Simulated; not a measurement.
# MoO3Ca, RPBE with spin-orbit coupling: a self-consistent calculation at fixed positions

Program: an electronic-structure code (development build), plane waves with its own PAW datasets. The cell is a known structure type with other elements put in, at an estimated volume. It was generated, and needn't be a real material.

## Input

Lengths are in Å, energies in eV and positions fractional. Keys for the starting density, mixing and convergence are left out.

```yaml
crystal:
  lattice:
    - [3.669325, 0.0, 0.0]
    - [0.0, 3.669325, 0.0]
    - [0.0, 0.0, 3.669325]
  atoms:
    - { symbol: Mo, position: [0.0, 0.0, 0.0], spin: 2, spin_axis: [1.0, 0.0, 0.0] }
    - { symbol: O, position: [0.0, 0.5, 0.5] }
    - { symbol: O, position: [0.5, 0.0, 0.5] }
    - { symbol: O, position: [0.5, 0.5, 0.0] }
    - { symbol: Ca, position: [0.5, 0.5, 0.5] }
kpoints:
  mp_grid: { grid: [5, 5, 5], shift: [0.5, 0.5, 0.5] }
magnetization:
  noncollinear: true
  spin_orbit: true
scf:
  occupations: { method: fermi_dirac, width: 0.09 }
hamiltonian:
  pseudopotentials: { kind: paw_fr }
  xc: rpbe
basis:
  ecutwfc: 420
```

## Result

- Free energy: -8481.4154 eV per cell, -1696.2831 eV per atom (its zero depends on the PAW datasets)
- Energy extrapolated to zero smearing: -8481.3649 eV per cell
- Valence electrons: 42
- k-points at the start of the run: 18
- Spin: spinor wavefunctions
- Total spin moment of the cell: about (4.0, 0.0, 0.0) μB

Electrons near each atom are the smooth valence density's integral over a sphere (radii in Å: Mo 1.40, O 0.95, Ca 1.40). The spheres may overlap, only waves up to 11 Å⁻¹ are summed, and the values aren't ionic charges. The spin moments are the program's own, under a smooth weight round each atom that overlaps its neighbours', so an atom can show some of a neighbour's spin and they needn't add up to the total.

| Atom | Electrons | Spin moment (x, y, z), μB |
|---|---|---|
| Mo 1 | 12.02 | 2.18, 0.00, 0.00 |
| O 2 | 5.76 | 0.38, 0.00, 0.00 |
| O 3 | 5.76 | 0.38, 0.00, 0.00 |
| O 4 | 5.76 | 0.38, 0.00, 0.00 |
| Ca 5 | 11.79 | 0.33, 0.00, 0.00 |

Long-wave Fourier components of the smooth valence density, as the integral over the cell of the density times exp(-iG·r), in electrons:

| h k l | d, Å | Re | Im |
|---|---|---|---|
| 0 0 1 | 3.669 | -2.71 | 0.00 |
| 0 1 0 | 3.669 | -2.71 | 0.00 |
| 1 0 0 | 3.669 | -2.71 | 0.00 |
| 0 1 1 | 2.595 | 7.57 | 0.00 |
| 0 1 -1 | 2.595 | 7.57 | 0.00 |
| 1 0 1 | 2.595 | 7.56 | 0.00 |
| 1 0 -1 | 2.595 | 7.56 | 0.00 |
| 1 1 0 | 2.595 | 7.56 | 0.00 |
| 1 -1 0 | 2.595 | 7.56 | 0.00 |
| 1 1 1 | 2.119 | 10.8 | 0.00 |
| 1 1 -1 | 2.119 | 10.8 | 0.00 |
| 1 -1 1 | 2.119 | 10.8 | 0.00 |
| 1 -1 -1 | 2.119 | 10.8 | 0.00 |
| 0 0 2 | 1.835 | 15.0 | 0.00 |

This state isn't known to be the ground state.
